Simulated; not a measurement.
# Cu3Si2O9, r2SCAN: a self-consistent calculation at fixed positions

Program: an electronic-structure code (development build), plane waves with its own PAW datasets. The cell is a known structure type with other elements put in, then strained and with its atoms displaced. It was generated, and needn't be a real material.

## Input

Lengths are in Å, energies in eV and positions fractional. Keys for the starting density, mixing and convergence are left out.

```yaml
crystal:
  lattice:
    - [2.520659, 4.618757, -0.047805]
    - [-2.642247, 4.688956, -0.041038]
    - [-0.009292, -0.070443, 7.136117]
  atoms:
    - { symbol: Cu, position: [0.338294, 0.664027, 0.462475] }
    - { symbol: Cu, position: [0.997043, 0.327606, 0.458672] }
    - { symbol: Cu, position: [0.673857, 0.99096, 0.459959] }
    - { symbol: Si, position: [0.329989, 0.337028, 0.067528] }
    - { symbol: Si, position: [0.670973, 0.669703, 0.084485] }
    - { symbol: O, position: [0.331359, 0.331149, 0.290434] }
    - { symbol: O, position: [0.66749, 0.667245, 0.290076] }
    - { symbol: O, position: [0.502585, 0.491076, 0.996116] }
    - { symbol: O, position: [0.005346, 0.501926, 0.994029] }
    - { symbol: O, position: [0.502229, 0.022322, 0.996555] }
    - { symbol: O, position: [0.661517, 0.333915, 0.595522] }
    - { symbol: O, position: [0.997898, 0.658133, 0.591386] }
    - { symbol: O, position: [0.335088, 0.005602, 0.601347] }
    - { symbol: O, position: [0.003375, 0.008153, 0.306616] }
kpoints:
  mp_grid: { grid: [4, 4, 3], shift: [0.5, 0.0, 0.0] }
magnetization:
  spin_polarized: false
scf:
  occupations: { method: fermi_dirac }
  lower_state_search: "off"
hamiltonian:
  pseudopotentials: { kind: paw }
  xc: r2scan
basis:
  ecutwfc: 500
```

## Result

- Free energy: -26282.8984 eV per cell, -1877.3499 eV per atom (its zero depends on the PAW datasets)
- Energy extrapolated to zero smearing: -26282.6732 eV per cell
- Valence electrons: 119
- k-points at the start of the run: 24
- Spin: not polarised

Electrons near each atom are the smooth valence density's integral over a sphere (radii in Å: Cu 1.40, Si 1.40, O 0.95). The spheres may overlap, only waves up to 11 Å⁻¹ are summed, and the values aren't ionic charges.

| Atom | Electrons |
|---|---|
| Cu 1 | 18.77 |
| Cu 2 | 18.89 |
| Cu 3 | 18.81 |
| Si 4 | 8.44 |
| Si 5 | 7.18 |
| O 6 | 5.85 |
| O 7 | 6.00 |
| O 8 | 5.93 |
| O 9 | 6.05 |
| O 10 | 6.00 |
| O 11 | 5.48 |
| O 12 | 5.49 |
| O 13 | 5.46 |
| O 14 | 5.47 |

Long-wave Fourier components of the smooth valence density, as its integral over the cell times exp(-iG·r), in electrons:

| h k l | d, Å | Re | Im |
|---|---|---|---|
| 0 0 1 | 7.135 | -48.0 | -22.0 |
| 1 1 0 | 4.652 | -7.55 | 0.29 |
| 0 1 0 | 4.566 | -7.40 | -1.10 |
| 1 0 0 | 4.463 | -7.16 | 0.77 |
| 1 1 -1 | 3.932 | -6.60 | 1.09 |
| 1 1 1 | 3.863 | -7.81 | 2.80 |
| 0 1 -1 | 3.858 | -6.83 | -1.95 |
| 0 1 1 | 3.834 | -6.87 | -0.66 |
| 1 0 -1 | 3.804 | -7.49 | -1.20 |
| 1 0 1 | 3.764 | -6.33 | -0.71 |
| 0 0 2 | 3.567 | 49.6 | 15.1 |
| 1 1 -2 | 2.858 | -3.91 | 0.32 |
| 0 1 -2 | 2.821 | -4.75 | -1.36 |
| 1 1 2 | 2.805 | -2.81 | 2.65 |

This state isn't known to be the ground state.
